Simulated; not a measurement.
# Cd6Se8Sn, PBE: a self-consistent calculation at fixed positions

Program: an electronic-structure code (development build), plane waves with its own PAW datasets. The cell is a known structure type with other elements put in, then strained and with its atoms displaced. It was generated, and needn't be a real material.

## Input

Lengths are in Å, energies in eV and positions fractional. Keys for the starting density, mixing and convergence are left out.

```yaml
crystal:
  lattice:
    - [7.257007, 0.085185, 0.031882]
    - [0.135843, 7.157059, -0.035914]
    - [0.083131, 0.014077, 7.26704]
  atoms:
    - { symbol: Cd, position: [0.234776, 0.544242, 0.4338] }
    - { symbol: Cd, position: [0.40988, 0.266104, 0.525458] }
    - { symbol: Cd, position: [0.574774, 0.425253, 0.226619] }
    - { symbol: Cd, position: [0.768948, 0.457394, 0.576677] }
    - { symbol: Cd, position: [0.595727, 0.781475, 0.444103] }
    - { symbol: Cd, position: [0.447444, 0.590422, 0.783834] }
    - { symbol: Se, position: [0.743133, 0.143935, 0.397453] }
    - { symbol: Se, position: [0.407066, 0.743329, 0.161936] }
    - { symbol: Se, position: [0.180725, 0.383392, 0.749095] }
    - { symbol: Se, position: [0.263711, 0.880166, 0.59623] }
    - { symbol: Se, position: [0.566615, 0.240153, 0.836205] }
    - { symbol: Se, position: [0.838939, 0.621297, 0.235098] }
    - { symbol: Sn, position: [0.982177, 0.003868, 0.985736] }
    - { symbol: Se, position: [0.228547, 0.265234, 0.252109] }
    - { symbol: Se, position: [0.74589, 0.773165, 0.785528] }
kpoints:
  mp_grid: { grid: [3, 3, 3], shift: [0.5, 0.0, 0.5] }
magnetization:
  spin_polarized: false
scf:
  occupations: { method: fermi_dirac }
  lower_state_search: "off"
hamiltonian:
  pseudopotentials: { kind: paw }
  xc: pbe
basis:
  ecutwfc: 420
```

## Result

- Free energy: -99300.5098 eV per cell, -6620.0340 eV per atom (its zero depends on the PAW datasets)
- Energy extrapolated to zero smearing: -99300.3507 eV per cell
- Valence electrons: 262
- k-points at the start of the run: 14
- Spin: not polarised

Electrons near each atom are the smooth valence density's integral over a sphere (radii in Å: Cd 1.40, Se 1.40, Sn 1.40). The spheres may overlap, only waves up to 11 Å⁻¹ are summed, and the values aren't ionic charges.

| Atom | Electrons |
|---|---|
| Cd 1 | 19.06 |
| Cd 2 | 19.25 |
| Cd 3 | 18.99 |
| Cd 4 | 18.80 |
| Cd 5 | 18.95 |
| Cd 6 | 18.94 |
| Se 7 | 15.01 |
| Se 8 | 15.03 |
| Se 9 | 15.12 |
| Se 10 | 14.93 |
| Se 11 | 14.95 |
| Se 12 | 15.06 |
| Sn 13 | 11.86 |
| Se 14 | 15.17 |
| Se 15 | 15.01 |

Long-wave Fourier components of the smooth valence density, as its integral over the cell times exp(-iG·r), in electrons:

| h k l | d, Å | Re | Im |
|---|---|---|---|
| 0 0 1 | 7.267 | -54.0 | -2.15 |
| 1 0 0 | 7.253 | -60.4 | 1.35 |
| 0 1 0 | 7.155 | -53.9 | -0.06 |
| 1 0 1 | 5.175 | 23.8 | 3.38 |
| 1 1 0 | 5.174 | 8.73 | 3.21 |
| 0 1 -1 | 5.107 | 19.4 | 2.15 |
| 1 0 -1 | 5.093 | 14.0 | 7.17 |
| 0 1 1 | 5.090 | 17.5 | 10.9 |
| 1 -1 0 | 5.017 | 34.9 | 7.02 |
| 1 1 1 | 4.233 | 9.18 | -1.47 |
| 1 1 -1 | 4.197 | 24.4 | -1.62 |
| 1 -1 1 | 4.155 | 20.3 | 3.03 |
| 1 -1 -1 | 4.103 | 21.4 | -2.25 |
| 0 0 2 | 3.633 | -25.3 | 10.6 |

This state isn't known to be the ground state.
